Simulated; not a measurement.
# NiOAs5Ge5, a composed functional: a self-consistent calculation at fixed positions

Program: an electronic-structure code (development build), plane waves with its own PAW datasets. The cell is a stack of two films. It was generated, and needn't be a real material.

## Input

Lengths are in Å, energies in eV and positions fractional. Keys for the starting density, mixing and convergence are left out.

```yaml
crystal:
  lattice:
    - [3.259571, -0.013482, -0.003465]
    - [1.641946, -2.84315, 0.093165]
    - [-0.023548, -0.714918, 22.89504]
  atoms:
    - { symbol: Ni, position: [0.816807, 0.948104, 0.058056] }
    - { symbol: O, position: [0.449383, 0.599762, 0.023589] }
    - { symbol: As, position: [0.0508, 0.764736, 0.222624] }
    - { symbol: As, position: [0.788078, 0.330759, 0.396794] }
    - { symbol: As, position: [0.493487, 0.905804, 0.575086] }
    - { symbol: As, position: [0.238196, 0.464295, 0.748864] }
    - { symbol: As, position: [0.912771, 0.076332, 0.926982] }
    - { symbol: Ge, position: [0.768025, 0.362801, 0.148408] }
    - { symbol: Ge, position: [0.495664, 0.908722, 0.324118] }
    - { symbol: Ge, position: [0.23174, 0.440805, 0.497039] }
    - { symbol: Ge, position: [0.922753, 0.074604, 0.673277] }
    - { symbol: Ge, position: [0.638118, 0.648897, 0.855337] }
kpoints:
  mp_grid: { grid: [6, 6, 1], shift: [0.5, 0.0, 0.5] }
magnetization:
  spin_polarized: false
scf:
  occupations: { method: fermi_dirac }
  lower_state_search: "off"
hamiltonian:
  pseudopotentials: { kind: paw }
  xc: { exchange: slater, correlation: lda }
basis:
  ecutwfc: 420
```

## Result

- Free energy: -51268.6052 eV per cell, -4272.3838 eV per atom (its zero depends on the PAW datasets)
- Energy extrapolated to zero smearing: -51268.4682 eV per cell
- Valence electrons: 169
- k-points at the start of the run: 18
- Spin: not polarised

Electrons near each atom are the smooth valence density's integral over a sphere (radii in Å: Ni 1.38, O 0.95, As 1.40, Ge 1.40). The spheres may overlap, only waves up to 11 Å⁻¹ are summed, and the values aren't ionic charges.

| Atom | Electrons |
|---|---|
| Ni 1 | 17.59 |
| O 2 | 5.48 |
| As 3 | 14.08 |
| As 4 | 14.14 |
| As 5 | 14.04 |
| As 6 | 14.03 |
| As 7 | 14.03 |
| Ge 8 | 12.99 |
| Ge 9 | 13.01 |
| Ge 10 | 12.94 |
| Ge 11 | 12.93 |
| Ge 12 | 13.01 |

Long-wave Fourier components of the smooth valence density, as its integral over the cell times exp(-iG·r), in electrons:

| h k l | d, Å | Re | Im |
|---|---|---|---|
| 0 0 1 | 22.858 | 3.56 | -3.24 |
| 0 0 2 | 11.429 | 2.34 | -4.39 |
| 0 0 3 | 7.619 | 0.67 | -4.26 |
| 0 0 4 | 5.715 | -5.72 | -1.99 |
| 0 0 5 | 4.572 | -8.50 | 3.14 |
| 0 0 6 | 3.810 | -5.56 | -32.3 |
| 0 0 7 | 3.265 | -10.6 | -13.7 |
| 0 0 8 | 2.857 | -8.28 | -4.93 |
| 1 1 0 | 2.836 | 16.7 | 5.47 |
| 0 1 1 | 2.833 | 11.5 | 6.53 |
| 0 1 0 | 2.832 | 8.29 | 4.55 |
| 1 1 1 | 2.824 | 20.9 | 4.89 |
| 1 0 0 | 2.815 | 7.08 | 23.2 |
| 1 0 -1 | 2.805 | 1.02 | 25.7 |

This state isn't known to be the ground state.
